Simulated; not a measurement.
# Mg3Sb2, PBE: a self-consistent calculation at fixed positions

Program: an electronic-structure code (development build), plane waves with its own PAW datasets. The cell matches entry 1539537 of the Crystallography Open Database, at 0.984 times its volume per atom.

## Input

Lengths are in Å, energies in eV and positions fractional. Keys for the starting density, mixing and convergence are left out.

```yaml
crystal:
  lattice:
    - [4.556828, 0.0, 0.0]
    - [-2.278414, 3.946331, 0.0]
    - [0.0, 0.0, 7.204205]
  atoms:
    - { symbol: Mg, position: [0.3333, 0.6667, 0.63] }
    - { symbol: Mg, position: [0.6667, 0.3333, 0.37] }
    - { symbol: Sb, position: [0.3333, 0.6667, 0.235] }
    - { symbol: Sb, position: [0.6667, 0.3333, 0.765] }
    - { symbol: Mg, position: [0.0, 0.0, 0.0] }
kpoints:
  mp_grid: { grid: [5, 5, 3], shift: [0.0, 0.0, 0.0] }
magnetization:
  spin_polarized: false
scf:
  occupations: { method: gaussian, width: 0.0138 }
  lower_state_search: "off"
hamiltonian:
  pseudopotentials: { kind: paw }
  xc: pbe
basis:
  ecutwfc: 420
```

## Result

- Free energy: -18742.1697 eV per cell, -3748.4339 eV per atom (its zero depends on the PAW datasets)
- Energy extrapolated to zero smearing: -18742.1697 eV per cell
- Valence electrons: 60
- k-points at the start of the run: 24
- Spin: not polarised

Electrons near each atom are the smooth valence density's integral over a sphere (radii in Å: Mg 1.40, Sb 1.40). The spheres may overlap, only waves up to 11 Å⁻¹ are summed, and the values aren't ionic charges.

| Atom | Electrons |
|---|---|
| Mg 1 | 8.96 |
| Mg 2 | 8.96 |
| Sb 3 | 13.30 |
| Sb 4 | 13.30 |
| Mg 5 | 8.68 |

Long-wave Fourier components of the smooth valence density, as its integral over the cell times exp(-iG·r), in electrons:

| h k l | d, Å | Re | Im |
|---|---|---|---|
| 0 0 1 | 7.204 | -0.88 | 0.00 |
| 0 1 0 | 3.946 | -10.9 | 0.00 |
| 1 0 0 | 3.946 | -10.9 | 0.00 |
| 1 -1 0 | 3.946 | -11.0 | 0.00 |
| 0 0 2 | 3.602 | -13.6 | 0.00 |
| 0 1 1 | 3.461 | 19.4 | 0.00 |
| 0 1 -1 | 3.461 | 3.88 | 0.00 |
| 1 0 1 | 3.461 | 3.88 | 0.00 |
| 1 0 -1 | 3.461 | 19.4 | 0.00 |
| 1 -1 1 | 3.461 | 19.4 | 0.00 |
| 1 -1 -1 | 3.461 | 3.89 | 0.00 |
| 0 1 2 | 2.660 | 29.0 | 0.00 |
| 0 1 -2 | 2.660 | 0.75 | 0.00 |
| 1 0 2 | 2.660 | 0.75 | 0.00 |

This state isn't known to be the ground state.
